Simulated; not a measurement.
# In4Pd8Bi2, PBE: a self-consistent calculation at fixed positions

Program: an electronic-structure code (development build), plane waves with its own PAW datasets. The cell is a known structure type with other elements put in, then strained and with its atoms displaced. It was generated, and needn't be a real material.

## Input

Lengths are in Å, energies in eV and positions fractional. Keys for the starting density, mixing and convergence are left out.

```yaml
crystal:
  lattice:
    - [-0.008066, 5.03589, 4.964303]
    - [5.036788, -0.087088, 5.043325]
    - [4.92579, 5.003915, 0.02391]
  atoms:
    - { symbol: In, position: [0.611881, 0.618372, 0.6268] }
    - { symbol: In, position: [0.113755, 0.628147, 0.637652] }
    - { symbol: In, position: [0.619664, 0.637681, 0.129423] }
    - { symbol: In, position: [0.617417, 0.12646, 0.622631] }
    - { symbol: Pd, position: [0.876458, 0.876985, 0.842295] }
    - { symbol: Pd, position: [0.851743, 0.374632, 0.382019] }
    - { symbol: Pd, position: [0.849317, 0.881394, 0.408492] }
    - { symbol: Pd, position: [0.388396, 0.850999, 0.381852] }
    - { symbol: Pd, position: [0.403152, 0.855945, 0.87365] }
    - { symbol: Pd, position: [0.381081, 0.386909, 0.398238] }
    - { symbol: Pd, position: [0.876458, 0.412032, 0.86816] }
    - { symbol: Pd, position: [0.392216, 0.377175, 0.849256] }
    - { symbol: Bi, position: [0.005773, 0.996157, 0.00183] }
    - { symbol: Bi, position: [0.249664, 0.254523, 0.254273] }
kpoints:
  mp_grid: { grid: [3, 3, 3], shift: [0.5, 0.5, 0.0] }
magnetization:
  spin_polarized: false
scf:
  occupations: { method: fermi_dirac }
  lower_state_search: "off"
hamiltonian:
  pseudopotentials: { kind: paw }
  xc: pbe
basis:
  ecutwfc: 420
```

## Result

- Free energy: -102953.8433 eV per cell, -7353.8460 eV per atom (its zero depends on the PAW datasets)
- Energy extrapolated to zero smearing: -102953.7590 eV per cell
- Valence electrons: 226
- k-points at the start of the run: 14
- Spin: not polarised

Electrons near each atom are the smooth valence density's integral over a sphere (radii in Å: In 1.40, Pd 1.40, Bi 1.40). The spheres may overlap, only waves up to 11 Å⁻¹ are summed, and the values aren't ionic charges.

| Atom | Electrons |
|---|---|
| In 1 | 12.25 |
| In 2 | 12.41 |
| In 3 | 12.28 |
| In 4 | 12.43 |
| Pd 5 | 17.85 |
| Pd 6 | 17.81 |
| Pd 7 | 17.81 |
| Pd 8 | 17.82 |
| Pd 9 | 17.85 |
| Pd 10 | 17.83 |
| Pd 11 | 17.74 |
| Pd 12 | 17.88 |
| Bi 13 | 13.53 |
| Bi 14 | 13.59 |

Long-wave Fourier components of the smooth valence density, as its integral over the cell times exp(-iG·r), in electrons:

| h k l | d, Å | Re | Im |
|---|---|---|---|
| 0 1 0 | 5.895 | -9.02 | 9.95 |
| 1 0 0 | 5.772 | -11.6 | 9.80 |
| 1 1 1 | 5.762 | -14.7 | -12.4 |
| 0 0 1 | 5.723 | -12.7 | 13.0 |
| 1 0 1 | 5.062 | 1.72 | -0.56 |
| 1 1 0 | 4.991 | 0.68 | 0.58 |
| 0 1 1 | 4.984 | -3.30 | 0.98 |
| 1 -1 0 | 3.594 | 19.6 | 3.81 |
| 0 1 -1 | 3.573 | 19.2 | 3.26 |
| 1 2 1 | 3.563 | 20.5 | 2.02 |
| 2 1 1 | 3.535 | 19.6 | -4.76 |
| 1 1 2 | 3.510 | 20.9 | -1.98 |
| 1 0 -1 | 3.491 | 19.6 | -4.59 |
| 1 -1 1 | 3.079 | 17.9 | -16.7 |

This state isn't known to be the ground state.
